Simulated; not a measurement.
# Sm2Cu10, PBE: a self-consistent calculation at fixed positions

Program: an electronic-structure code (development build), plane waves with its own PAW datasets. The cell is disordered. It was generated, and needn't be a real material.

## Input

Lengths are in Å, energies in eV and positions fractional. Keys for the starting density, mixing and convergence are left out.

```yaml
crystal:
  lattice:
    - [5.938626, -0.026459, 0.574668]
    - [-0.592472, 6.174307, 0.305138]
    - [-0.679589, 0.862818, 5.556673]
  atoms:
    - { symbol: Sm, position: [0.438546, 0.725528, 0.961523] }
    - { symbol: Sm, position: [0.711165, 0.625406, 0.473958] }
    - { symbol: Cu, position: [0.100793, 0.956168, 0.10087] }
    - { symbol: Cu, position: [0.114476, 0.345168, 0.081981] }
    - { symbol: Cu, position: [0.263173, 0.915277, 0.506181] }
    - { symbol: Cu, position: [0.752979, 0.082967, 0.423749] }
    - { symbol: Cu, position: [0.339137, 0.371092, 0.725653] }
    - { symbol: Cu, position: [0.588987, 0.16014, 0.012179] }
    - { symbol: Cu, position: [0.427818, 0.285806, 0.344379] }
    - { symbol: Cu, position: [0.948564, 0.210822, 0.748221] }
    - { symbol: Cu, position: [0.890757, 0.64832, 0.976361] }
    - { symbol: Cu, position: [0.159324, 0.57708, 0.370491] }
kpoints:
  mp_grid: { grid: [3, 3, 3], shift: [0.0, 0.0, 0.0] }
magnetization:
  spin_polarized: false
scf:
  occupations: { method: fermi_dirac }
  lower_state_search: "off"
hamiltonian:
  pseudopotentials: { kind: paw }
  xc: pbe
basis:
  ecutwfc: 420
```

## Result

- Free energy: -82728.5887 eV per cell, -6894.0491 eV per atom (its zero depends on the PAW datasets)
- Energy extrapolated to zero smearing: -82727.7556 eV per cell
- Valence electrons: 222
- k-points at the start of the run: 14
- Spin: not polarised

Electrons near each atom are the smooth valence density's integral over a sphere (radii in Å: Sm 1.40, Cu 1.40). The spheres may overlap, only waves up to 11 Å⁻¹ are summed, and the values aren't ionic charges.

| Atom | Electrons |
|---|---|
| Sm 1 | 13.81 |
| Sm 2 | 13.74 |
| Cu 3 | 18.62 |
| Cu 4 | 18.76 |
| Cu 5 | 18.39 |
| Cu 6 | 18.44 |
| Cu 7 | 18.69 |
| Cu 8 | 18.43 |
| Cu 9 | 18.75 |
| Cu 10 | 18.48 |
| Cu 11 | 18.48 |
| Cu 12 | 18.70 |

Long-wave Fourier components of the smooth valence density, as its integral over the cell times exp(-iG·r), in electrons:

| h k l | d, Å | Re | Im |
|---|---|---|---|
| 0 1 0 | 6.045 | -2.40 | -26.7 |
| 1 0 0 | 5.939 | 10.5 | -25.5 |
| 0 0 1 | 5.536 | 6.20 | -16.5 |
| 0 1 1 | 4.590 | 4.54 | -7.15 |
| 1 -1 0 | 4.444 | -1.30 | 1.11 |
| 1 0 -1 | 4.062 | 25.4 | 4.82 |
| 1 1 0 | 4.056 | -1.22 | 25.1 |
| 1 0 1 | 4.038 | 8.62 | 3.97 |
| 1 -1 -1 | 3.770 | 20.1 | -13.9 |
| 0 1 -1 | 3.713 | -10.6 | 3.92 |
| 1 1 1 | 3.508 | 7.99 | -3.83 |
| 1 -1 1 | 3.225 | -13.7 | 7.95 |
| 1 1 -1 | 3.077 | -40.0 | -10.5 |
| 0 2 0 | 3.022 | -15.6 | -15.1 |

This state isn't known to be the ground state.
